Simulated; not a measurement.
# InKRb2F6, r2SCAN: a self-consistent calculation at fixed positions

Program: an electronic-structure code (development build), plane waves with its own PAW datasets. The cell is strained, with displaced atoms. It was generated, and needn't be a real material.

## Input

Lengths are in Å, energies in eV and positions fractional. Keys for the starting density, mixing and convergence are left out.

```yaml
crystal:
  lattice:
    - [0.13307, 4.434907, 4.419535]
    - [4.700415, 0.175676, 4.376929]
    - [4.89579, 4.587676, -0.019699]
  atoms:
    - { symbol: In, position: [0.02699, 0.005311, 0.994005] }
    - { symbol: K, position: [0.545168, 0.538964, 0.474293] }
    - { symbol: Rb, position: [0.214699, 0.277403, 0.252405] }
    - { symbol: Rb, position: [0.730511, 0.71619, 0.747983] }
    - { symbol: F, position: [0.221023, 0.230092, 0.737757] }
    - { symbol: F, position: [0.767591, 0.798896, 0.192473] }
    - { symbol: F, position: [0.71216, 0.257006, 0.233434] }
    - { symbol: F, position: [0.224803, 0.792178, 0.75125] }
    - { symbol: F, position: [0.19722, 0.802627, 0.172638] }
    - { symbol: F, position: [0.772508, 0.22979, 0.759075] }
kpoints:
  mp_grid: { grid: [4, 4, 4], shift: [0.5, 0.5, 0.5] }
magnetization:
  spin_polarized: false
scf:
  occupations: { method: fermi_dirac }
  lower_state_search: "off"
hamiltonian:
  pseudopotentials: { kind: paw }
  xc: r2scan
basis:
  ecutwfc: 500
```

## Result

- Free energy: -18575.4601 eV per cell, -1857.5460 eV per atom (its zero depends on the PAW datasets)
- Energy extrapolated to zero smearing: -18575.4601 eV per cell
- Valence electrons: 82
- k-points at the start of the run: 32
- Spin: not polarised

Electrons near each atom are the smooth valence density's integral over a sphere (radii in Å: In 1.40, K 1.40, Rb 1.40, F 0.96). The spheres may overlap, only waves up to 11 Å⁻¹ are summed, and the values aren't ionic charges.

| Atom | Electrons |
|---|---|
| In 1 | 13.39 |
| K 2 | 8.04 |
| Rb 3 | 7.44 |
| Rb 4 | 7.44 |
| F 5 | 6.80 |
| F 6 | 6.78 |
| F 7 | 6.70 |
| F 8 | 6.73 |
| F 9 | 7.13 |
| F 10 | 6.74 |

Long-wave Fourier components of the smooth valence density, as the integral over the cell of the density times exp(-iG·r), in electrons:

| h k l | d, Å | Re | Im |
|---|---|---|---|
| 0 0 1 | 5.345 | 9.09 | 0.53 |
| 1 1 1 | 5.317 | 14.7 | 2.87 |
| 1 0 0 | 5.120 | 8.31 | 0.77 |
| 0 1 0 | 5.056 | 8.01 | 0.44 |
| 0 1 1 | 4.722 | 17.4 | 3.76 |
| 1 0 1 | 4.415 | 18.5 | -1.06 |
| 1 1 0 | 4.408 | 17.0 | -6.34 |
| 1 1 2 | 3.347 | 13.2 | -1.69 |
| 1 0 -1 | 3.245 | 10.8 | -3.46 |
| 1 2 1 | 3.200 | 10.5 | -1.72 |
| 2 1 1 | 3.129 | 10.5 | -4.50 |
| 1 -1 0 | 3.115 | 11.9 | -4.40 |
| 0 1 -1 | 3.110 | 12.6 | 1.61 |
| 0 1 2 | 2.880 | 5.61 | 1.40 |

This state isn't known to be the ground state.
